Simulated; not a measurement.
# As4Te6, PBE: a self-consistent calculation at fixed positions

Program: an electronic-structure code (development build), plane waves with its own PAW datasets. The cell is strained, with displaced atoms. It was generated, and needn't be a real material.

## Input

Lengths are in Å, energies in eV and positions fractional. Keys for the starting density, mixing and convergence are left out.

```yaml
crystal:
  lattice:
    - [-0.045319, 3.830529, -0.179574]
    - [7.443939, -1.996129, -0.081664]
    - [1.150592, 0.429445, -9.954383]
  atoms:
    - { symbol: As, position: [0.607158, 0.209264, 0.563315] }
    - { symbol: As, position: [0.386312, 0.782317, 0.448503] }
    - { symbol: As, position: [0.21521, 0.414556, 0.861167] }
    - { symbol: As, position: [0.770032, 0.622417, 0.129733] }
    - { symbol: Te, position: [0.991658, 0.058627, 0.708834] }
    - { symbol: Te, position: [0.953947, 0.963739, 0.289676] }
    - { symbol: Te, position: [0.758981, 0.559753, 0.674267] }
    - { symbol: Te, position: [0.225294, 0.443562, 0.335431] }
    - { symbol: Te, position: [0.388183, 0.747508, 0.959723] }
    - { symbol: Te, position: [0.664205, 0.241806, 0.061876] }
kpoints:
  mp_grid: { grid: [5, 3, 2], shift: [0.5, 0.5, 0.5] }
magnetization:
  spin_polarized: false
scf:
  occupations: { method: fermi_dirac }
  lower_state_search: "off"
hamiltonian:
  pseudopotentials: { kind: paw }
  xc: pbe
basis:
  ecutwfc: 420
```

## Result

- Free energy: -61302.4956 eV per cell, -6130.2496 eV per atom (its zero depends on the PAW datasets)
- Energy extrapolated to zero smearing: -61302.4259 eV per cell
- Valence electrons: 156
- k-points at the start of the run: 15
- Spin: not polarised

Electrons near each atom are the smooth valence density's integral over a sphere (radii in Å: As 1.40, Te 1.40). The spheres may overlap, only waves up to 11 Å⁻¹ are summed, and the values aren't ionic charges.

| Atom | Electrons |
|---|---|
| As 1 | 13.91 |
| As 2 | 13.83 |
| As 3 | 13.89 |
| As 4 | 13.91 |
| Te 5 | 14.13 |
| Te 6 | 14.03 |
| Te 7 | 14.05 |
| Te 8 | 14.01 |
| Te 9 | 14.11 |
| Te 10 | 14.00 |

Long-wave Fourier components of the smooth valence density, as its integral over the cell times exp(-iG·r), in electrons:

| h k l | d, Å | Re | Im |
|---|---|---|---|
| 0 0 1 | 9.893 | -1.41 | -0.03 |
| 0 1 0 | 7.349 | -14.5 | 1.02 |
| 0 1 1 | 6.338 | -1.60 | 0.14 |
| 0 1 -1 | 5.541 | -24.5 | 5.01 |
| 0 0 2 | 4.947 | 0.43 | -3.69 |
| 0 1 2 | 4.398 | -12.9 | 1.00 |
| 0 1 -2 | 3.861 | 9.43 | 7.64 |
| 1 -1 0 | 3.726 | 2.28 | 10.6 |
| 0 2 0 | 3.675 | -2.00 | -6.69 |
| 1 0 0 | 3.665 | -3.61 | 5.96 |
| 0 2 1 | 3.613 | 1.44 | 1.55 |
| 1 0 1 | 3.583 | -0.72 | 2.20 |
| 1 -1 1 | 3.551 | 0.84 | 1.16 |
| 1 -1 -1 | 3.427 | -0.23 | 2.38 |

This state isn't known to be the ground state.
